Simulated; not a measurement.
# Ga3Mg3Ce3, PBE +U: a self-consistent calculation at fixed positions

Program: an electronic-structure code (development build), plane waves with its own PAW datasets. The cell is strained, with displaced atoms. It was generated, and needn't be a real material.

## Input

Lengths are in Å, energies in eV and positions fractional. Keys for the starting density, mixing and convergence are left out.

```yaml
crystal:
  lattice:
    - [3.782775, 6.607808, 0.07337]
    - [-3.750943, 6.58943, 0.113509]
    - [-0.024253, 0.065193, 4.567349]
  atoms:
    - { symbol: Ga, position: [0.997396, 0.042809, 0.04227] }
    - { symbol: Ga, position: [0.313053, 0.342954, 0.543345] }
    - { symbol: Ga, position: [0.681457, 0.656816, 0.521404] }
    - { symbol: Mg, position: [0.747137, 0.254579, 0.492491] }
    - { symbol: Mg, position: [0.231343, 0.995461, 0.508317] }
    - { symbol: Mg, position: [0.031959, 0.73982, 0.493053] }
    - { symbol: Ce, position: [0.423091, 0.584657, 0.994846], spin: 1.0 }
    - { symbol: Ce, position: [0.553345, 0.009895, 0.033325], spin: -1.0 }
    - { symbol: Ce, position: [0.986589, 0.424186, 0.004142], spin: 1.0 }
kpoints:
  mp_grid: { grid: [3, 3, 4], shift: [0.0, 0.0, 0.0] }
magnetization:
  spin_polarized: true
scf:
  occupations: { method: fermi_dirac, width: 0.0225 }
hamiltonian:
  pseudopotentials: { kind: paw }
  xc: pbe
  hubbard:
    projectors: all-electron-ortho-atomic
    sites: [{ species: Ce, l: f, u_eff: 7.46 }]
basis:
  ecutwfc: 420
```

## Result

- Free energy: -36848.4672 eV per cell, -4094.2741 eV per atom (its zero depends on the PAW datasets)
- Energy extrapolated to zero smearing: -36848.4651 eV per cell
- Valence electrons: 105
- k-points at the start of the run: 19
- Spin: collinear
- Total spin moment of the cell: about 1.1 μB

Electrons near each atom are the smooth valence density's integral over a sphere (radii in Å: Ga 1.40, Mg 1.40, Ce 1.40). The spheres may overlap, only waves up to 11 Å⁻¹ are summed, and the values aren't ionic charges. The spin moments are the program's own, from other spheres that don't overlap.

| Atom | Electrons | Spin moment, μB |
|---|---|---|
| Ga 1 | 12.04 | 0.00 |
| Ga 2 | 12.05 | 0.00 |
| Ga 3 | 12.04 | 0.00 |
| Mg 4 | 8.95 | 0.00 |
| Mg 5 | 8.98 | 0.00 |
| Mg 6 | 8.93 | 0.00 |
| Ce 7 | 9.29 | 1.01 |
| Ce 8 | 9.26 | -1.02 |
| Ce 9 | 9.36 | 0.99 |

Long-wave Fourier components of the smooth valence density, as its integral over the cell times exp(-iG·r), in electrons:

| h k l | d, Å | Re | Im |
|---|---|---|---|
| 1 1 0 | 6.596 | 2.86 | -5.19 |
| 1 0 0 | 6.556 | 4.17 | -2.24 |
| 0 1 0 | 6.528 | -0.70 | -3.07 |
| 0 0 1 | 4.566 | -13.1 | -0.30 |
| 2 1 0 | 3.806 | 19.2 | 0.72 |
| 1 1 1 | 3.805 | 4.99 | -6.95 |
| 1 2 0 | 3.790 | 14.9 | -7.93 |
| 0 1 1 | 3.783 | 8.68 | -8.94 |
| 1 -1 0 | 3.767 | 12.3 | -3.02 |
| 1 0 1 | 3.755 | 7.01 | -2.54 |
| 1 0 -1 | 3.738 | 1.87 | 4.89 |
| 1 1 -1 | 3.705 | 6.26 | 0.46 |
| 0 1 -1 | 3.701 | 8.37 | 2.58 |
| 2 2 0 | 3.298 | 4.81 | -4.75 |

This state isn't known to be the ground state. An open f shell has many self-consistent states, and a run often ends in a higher one.
